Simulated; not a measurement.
# GeGa4P8, r2SCAN: a self-consistent calculation at fixed positions

Program: an electronic-structure code (development build), plane waves with its own PAW datasets. The cell is a known structure type with other elements put in, at an estimated volume. It was generated, and needn't be a real material.

## Input

Lengths are in Å, energies in eV and positions fractional. Keys for the starting density, mixing and convergence are left out.

```yaml
crystal:
  lattice:
    - [0.0, 3.402216, 0.0]
    - [6.888781, -1.701108, 0.0]
    - [-0.76624, 1.701108, -8.724438]
  atoms:
    - { symbol: Ge, position: [0.0, 0.0, 0.0] }
    - { symbol: Ga, position: [0.7576, 0.1556, 0.6404] }
    - { symbol: Ga, position: [0.2424, 0.8444, 0.3596] }
    - { symbol: Ga, position: [0.4621, 0.6433, 0.7191] }
    - { symbol: Ga, position: [0.5379, 0.3567, 0.2809] }
    - { symbol: P, position: [0.1627, 0.1071, 0.7817] }
    - { symbol: P, position: [0.8373, 0.8929, 0.2183] }
    - { symbol: P, position: [0.6446, 0.8274, 0.5382] }
    - { symbol: P, position: [0.3554, 0.1726, 0.4618] }
    - { symbol: P, position: [0.4403, 0.8068, 0.9262] }
    - { symbol: P, position: [0.5597, 0.1932, 0.0738] }
    - { symbol: P, position: [0.8912, 0.476, 0.6936] }
    - { symbol: P, position: [0.1088, 0.524, 0.3064] }
kpoints:
  mp_grid: { grid: [6, 3, 2], shift: [0.0, 0.0, 0.0] }
magnetization:
  spin_polarized: false
scf:
  occupations: { method: gaussian, width: 0.2 }
  lower_state_search: "off"
hamiltonian:
  pseudopotentials: { kind: paw }
  xc: r2scan
basis:
  ecutwfc: 500
```

## Result

- Free energy: -25522.8266 eV per cell, -1963.2944 eV per atom (its zero depends on the PAW datasets)
- Energy extrapolated to zero smearing: -25522.7575 eV per cell
- Valence electrons: 106
- k-points at the start of the run: 20
- Spin: not polarised

Electrons near each atom are the smooth valence density's integral over a sphere (radii in Å: Ge 1.40, Ga 1.40, P 1.39). The spheres may overlap, only waves up to 11 Å⁻¹ are summed, and the values aren't ionic charges.

| Atom | Electrons |
|---|---|
| Ge 1 | 14.42 |
| Ga 2 | 13.25 |
| Ga 3 | 13.25 |
| Ga 4 | 13.47 |
| Ga 5 | 13.47 |
| P 6 | 5.09 |
| P 7 | 5.09 |
| P 8 | 4.90 |
| P 9 | 4.90 |
| P 10 | 5.04 |
| P 11 | 5.04 |
| P 12 | 5.10 |
| P 13 | 5.10 |

Long-wave Fourier components of the smooth valence density, as its integral over the cell times exp(-iG·r), in electrons:

| h k l | d, Å | Re | Im |
|---|---|---|---|
| 0 0 1 | 8.724 | -9.13 | 0.00 |
| 0 1 0 | 6.862 | 16.2 | 0.00 |
| 0 1 -1 | 5.639 | 11.6 | 0.00 |
| 0 1 1 | 5.178 | 7.24 | 0.00 |
| 0 0 2 | 4.362 | -13.7 | 0.00 |
| 0 1 -2 | 3.837 | 35.4 | 0.00 |
| 0 1 2 | 3.544 | 11.8 | 0.00 |
| 0 2 0 | 3.431 | -1.89 | 0.00 |
| 0 2 -1 | 3.293 | -19.0 | 0.00 |
| 1 0 0 | 3.257 | -8.51 | 0.00 |
| 1 -1 1 | 3.257 | -8.50 | 0.00 |
| 1 0 1 | 3.232 | 1.98 | 0.00 |
| 1 -1 0 | 3.232 | 1.96 | 0.00 |
| 0 2 1 | 3.102 | 45.1 | 0.00 |

This state isn't known to be the ground state.
